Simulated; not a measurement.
# In12Cr4, PBE +U: a self-consistent calculation at fixed positions

Program: an electronic-structure code (development build), plane waves with its own PAW datasets. The cell is a known structure type with other elements put in, at an estimated volume. It was generated, and needn't be a real material.

## Input

Lengths are in Å, energies in eV and positions fractional. Keys for the starting density, mixing and convergence are left out.

```yaml
crystal:
  lattice:
    - [6.940327, 0.0, 0.0]
    - [0.0, 6.940327, 0.0]
    - [0.0, 0.0, 7.209647]
  atoms:
    - { symbol: In, position: [0.1542, 0.3458, 0.0] }
    - { symbol: In, position: [0.3458, 0.8458, 0.0] }
    - { symbol: In, position: [0.8458, 0.6542, 0.0] }
    - { symbol: In, position: [0.6542, 0.1542, 0.0] }
    - { symbol: In, position: [0.3458, 0.8458, 0.5] }
    - { symbol: In, position: [0.1542, 0.3458, 0.5] }
    - { symbol: In, position: [0.6542, 0.1542, 0.5] }
    - { symbol: In, position: [0.8458, 0.6542, 0.5] }
    - { symbol: In, position: [0.0, 0.0, 0.25] }
    - { symbol: In, position: [0.0, 0.0, 0.75] }
    - { symbol: In, position: [0.5, 0.5, 0.75] }
    - { symbol: In, position: [0.5, 0.5, 0.25] }
    - { symbol: Cr, position: [0.35, 0.15, 0.25], spin: 3.0 }
    - { symbol: Cr, position: [0.15, 0.65, 0.75], spin: 3.0 }
    - { symbol: Cr, position: [0.65, 0.85, 0.25], spin: -3.0 }
    - { symbol: Cr, position: [0.85, 0.35, 0.75], spin: -3.0 }
kpoints:
  mp_grid: { grid: [3, 3, 3], shift: [0.0, 0.0, 0.5] }
magnetization:
  spin_polarized: true
scf:
  occupations: { method: fermi_dirac, width: 0.026 }
hamiltonian:
  pseudopotentials: { kind: paw }
  xc: pbe
  hubbard:
    sites: [{ species: Cr, l: d, u_eff: 3.09 }]
    projectors: all-electron-ortho-atomic
basis:
  ecutwfc: 420
```

## Result

- Free energy: -80673.3570 eV per cell, -5042.0848 eV per atom (its zero depends on the PAW datasets)
- Energy extrapolated to zero smearing: -80673.3464 eV per cell
- Valence electrons: 212
- k-points at the start of the run: 8
- Spin: collinear

Electrons near each atom are the smooth valence density's integral over a sphere (radii in Å: In 1.40, Cr 1.40). The spheres may overlap, only waves up to 11 Å⁻¹ are summed, and the values aren't ionic charges. The spin moments are the program's own, from other spheres that don't overlap.

| Atom | Electrons | Spin moment, μB |
|---|---|---|
| In 1 | 11.56 | -0.02 |
| In 2 | 11.56 | -0.02 |
| In 3 | 11.56 | 0.02 |
| In 4 | 11.56 | 0.02 |
| In 5 | 11.56 | -0.02 |
| In 6 | 11.56 | -0.02 |
| In 7 | 11.56 | 0.02 |
| In 8 | 11.56 | 0.02 |
| In 9 | 11.57 | 0.00 |
| In 10 | 11.57 | 0.00 |
| In 11 | 11.57 | 0.00 |
| In 12 | 11.57 | 0.00 |
| Cr 13 | 13.44 | 3.56 |
| Cr 14 | 13.44 | 3.56 |
| Cr 15 | 13.44 | -3.56 |
| Cr 16 | 13.44 | -3.56 |

Long-wave Fourier components of the smooth valence density, as its integral over the cell times exp(-iG·r), in electrons:

| h k l | d, Å | Re | Im |
|---|---|---|---|
| 0 1 1 | 5.000 | 0.00 | -28.1 |
| 0 1 -1 | 5.000 | 0.00 | 28.1 |
| 1 0 1 | 5.000 | 0.00 | 28.1 |
| 1 0 -1 | 5.000 | 0.00 | -28.1 |
| 1 1 0 | 4.908 | -1.55 | 0.00 |
| 1 -1 0 | 4.908 | -1.55 | 0.00 |
| 1 1 1 | 4.057 | 0.00 | 29.1 |
| 1 1 -1 | 4.057 | 0.00 | -29.1 |
| 1 -1 1 | 4.057 | 0.00 | -29.1 |
| 1 -1 -1 | 4.057 | 0.00 | 29.1 |
| 0 0 2 | 3.605 | -7.16 | 0.00 |
| 0 2 0 | 3.470 | -3.33 | 0.00 |
| 2 0 0 | 3.470 | -3.19 | 0.00 |
| 1 2 0 | 3.104 | 18.2 | 0.00 |

This state isn't known to be the ground state.
